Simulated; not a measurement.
# Mn8Y4, PBE: a self-consistent calculation at fixed positions

Program: an electronic-structure code (development build), plane waves with its own PAW datasets. The cell is a crystal's, with a point defect. It was generated, and needn't be a real material.

## Input

Lengths are in Å, energies in eV and positions fractional. Keys for the starting density, mixing and convergence are left out.

```yaml
crystal:
  lattice:
    - [-3.689802, -0.021506, 3.765431]
    - [3.640208, -0.012875, 3.715837]
    - [0.008632, 7.438975, -0.034381]
  atoms:
    - { symbol: Mn, position: [0.004377, 0.940252, 0.995546] }
    - { symbol: "Y", position: [0.514954, 0.549435, 0.494524] }
    - { symbol: "Y", position: [0.997135, 0.487693, 0.244109] }
    - { symbol: "Y", position: [0.470298, 0.014096, 0.718744] }
    - { symbol: Mn, position: [0.984683, 0.270779, 0.652882] }
    - { symbol: Mn, position: [0.520218, 0.773112, 0.130612] }
    - { symbol: Mn, position: [0.230042, 0.506099, 0.846985] }
    - { symbol: Mn, position: [0.7249, 0.010037, 0.393407] }
    - { symbol: Mn, position: [0.192949, 0.039815, 0.354926] }
    - { symbol: "Y", position: [0.710517, 0.528651, 0.857243] }
    - { symbol: Mn, position: [0.951701, 0.780353, 0.619509] }
    - { symbol: Mn, position: [0.545841, 0.242891, 0.113935] }
kpoints:
  mp_grid: { grid: [4, 4, 3], shift: [0.5, 0.0, 0.5] }
magnetization:
  spin_polarized: false
scf:
  occupations: { method: fermi_dirac }
  lower_state_search: "off"
hamiltonian:
  pseudopotentials: { kind: paw }
  xc: pbe
basis:
  ecutwfc: 420
```

## Result

- Free energy: -46577.4795 eV per cell, -3881.4566 eV per atom (its zero depends on the PAW datasets)
- Energy extrapolated to zero smearing: -46577.1069 eV per cell
- Valence electrons: 164
- k-points at the start of the run: 24
- Spin: not polarised

Electrons near each atom are the smooth valence density's integral over a sphere (radii in Å: Mn 1.40, Y 1.40). The spheres may overlap, only waves up to 11 Å⁻¹ are summed, and the values aren't ionic charges.

| Atom | Electrons |
|---|---|
| Mn 1 | 14.13 |
| Y 2 | 9.18 |
| Y 3 | 9.03 |
| Y 4 | 9.14 |
| Mn 5 | 14.72 |
| Mn 6 | 14.52 |
| Mn 7 | 14.68 |
| Mn 8 | 14.70 |
| Mn 9 | 14.44 |
| Y 10 | 9.65 |
| Mn 11 | 14.75 |
| Mn 12 | 14.47 |

Long-wave Fourier components of the smooth valence density, as its integral over the cell times exp(-iG·r), in electrons:

| h k l | d, Å | Re | Im |
|---|---|---|---|
| 0 0 1 | 7.439 | -0.78 | 0.70 |
| 1 0 0 | 5.271 | 7.09 | 5.45 |
| 0 1 0 | 5.201 | 12.0 | 3.67 |
| 1 0 -1 | 4.317 | -17.4 | -24.2 |
| 1 0 1 | 4.284 | -8.68 | 13.3 |
| 0 1 -1 | 4.272 | -9.32 | 22.5 |
| 0 1 1 | 4.253 | -12.7 | -16.2 |
| 1 1 0 | 3.740 | 1.43 | 5.18 |
| 0 0 2 | 3.719 | -2.58 | -7.67 |
| 1 -1 0 | 3.665 | 8.17 | 4.49 |
| 1 1 -1 | 3.354 | 12.5 | 7.39 |
| 1 1 1 | 3.329 | 1.20 | 4.69 |
| 1 -1 -1 | 3.290 | 2.65 | -6.09 |
| 1 -1 1 | 3.284 | -5.54 | -3.34 |

This state isn't known to be the ground state.
